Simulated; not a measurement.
# F6Cs2Zn2, PBE: a self-consistent calculation at fixed positions

Program: an electronic-structure code (development build), plane waves with its own PAW datasets. The cell is a known structure type with other elements put in, at an estimated volume. It was generated, and needn't be a real material.

## Input

Lengths are in Å, energies in eV and positions fractional. Keys for the starting density, mixing and convergence are left out.

```yaml
crystal:
  lattice:
    - [5.535288, 0.0, 0.0]
    - [0.0, 6.446452, 0.0]
    - [-2.628537, 0.0, 8.104247]
  atoms:
    - { symbol: F, position: [0.907, 0.25, 0.6392] }
    - { symbol: F, position: [0.093, 0.75, 0.3608] }
    - { symbol: Cs, position: [0.1822, 0.75, 0.769] }
    - { symbol: Cs, position: [0.8178, 0.25, 0.231] }
    - { symbol: F, position: [0.6969, 0.4513, 0.8276] }
    - { symbol: F, position: [0.3031, 0.9513, 0.1724] }
    - { symbol: F, position: [0.3031, 0.5487, 0.1724] }
    - { symbol: F, position: [0.6969, 0.0487, 0.8276] }
    - { symbol: Zn, position: [0.761, 0.25, 0.7614] }
    - { symbol: Zn, position: [0.239, 0.75, 0.2386] }
kpoints:
  mp_grid: { grid: [4, 3, 3], shift: [0.0, 0.5, 0.0] }
magnetization:
  spin_polarized: false
scf:
  occupations: { method: fermi_dirac }
  lower_state_search: "off"
hamiltonian:
  pseudopotentials: { kind: paw }
  xc: pbe
basis:
  ecutwfc: 420
```

## Result

- Free energy: -22824.2625 eV per cell, -2282.4262 eV per atom (its zero depends on the PAW datasets)
- Energy extrapolated to zero smearing: -22824.2625 eV per cell
- Valence electrons: 84
- k-points at the start of the run: 14
- Spin: not polarised

Electrons near each atom are the smooth valence density's integral over a sphere (radii in Å: F 0.96, Cs 1.40, Zn 1.40). The spheres may overlap, only waves up to 11 Å⁻¹ are summed, and the values aren't ionic charges.

| Atom | Electrons |
|---|---|
| F 1 | 6.96 |
| F 2 | 6.96 |
| Cs 3 | 6.65 |
| Cs 4 | 6.65 |
| F 5 | 6.96 |
| F 6 | 6.96 |
| F 7 | 6.96 |
| F 8 | 6.96 |
| Zn 9 | 16.88 |
| Zn 10 | 16.88 |

Long-wave Fourier components of the smooth valence density, as its integral over the cell times exp(-iG·r), in electrons:

| h k l | d, Å | Re | Im |
|---|---|---|---|
| 0 0 1 | 8.104 | 7.48 | 0.00 |
| 1 0 0 | 5.265 | 8.75 | 0.00 |
| 1 0 -1 | 5.210 | 26.8 | 0.00 |
| 0 1 1 | 5.045 | 25.8 | 0.00 |
| 0 1 -1 | 5.045 | -25.8 | 0.00 |
| 1 1 0 | 4.078 | 41.7 | 0.00 |
| 1 -1 0 | 4.078 | -41.7 | 0.00 |
| 1 1 -1 | 4.052 | -2.04 | 0.00 |
| 1 -1 -1 | 4.052 | 2.04 | 0.00 |
| 0 0 2 | 4.052 | -44.3 | 0.00 |
| 1 0 1 | 3.900 | -46.5 | 0.00 |
| 1 0 -2 | 3.833 | 11.4 | 0.00 |
| 0 1 2 | 3.431 | -5.10 | 0.00 |
| 0 1 -2 | 3.431 | 5.10 | 0.00 |

This state isn't known to be the ground state.
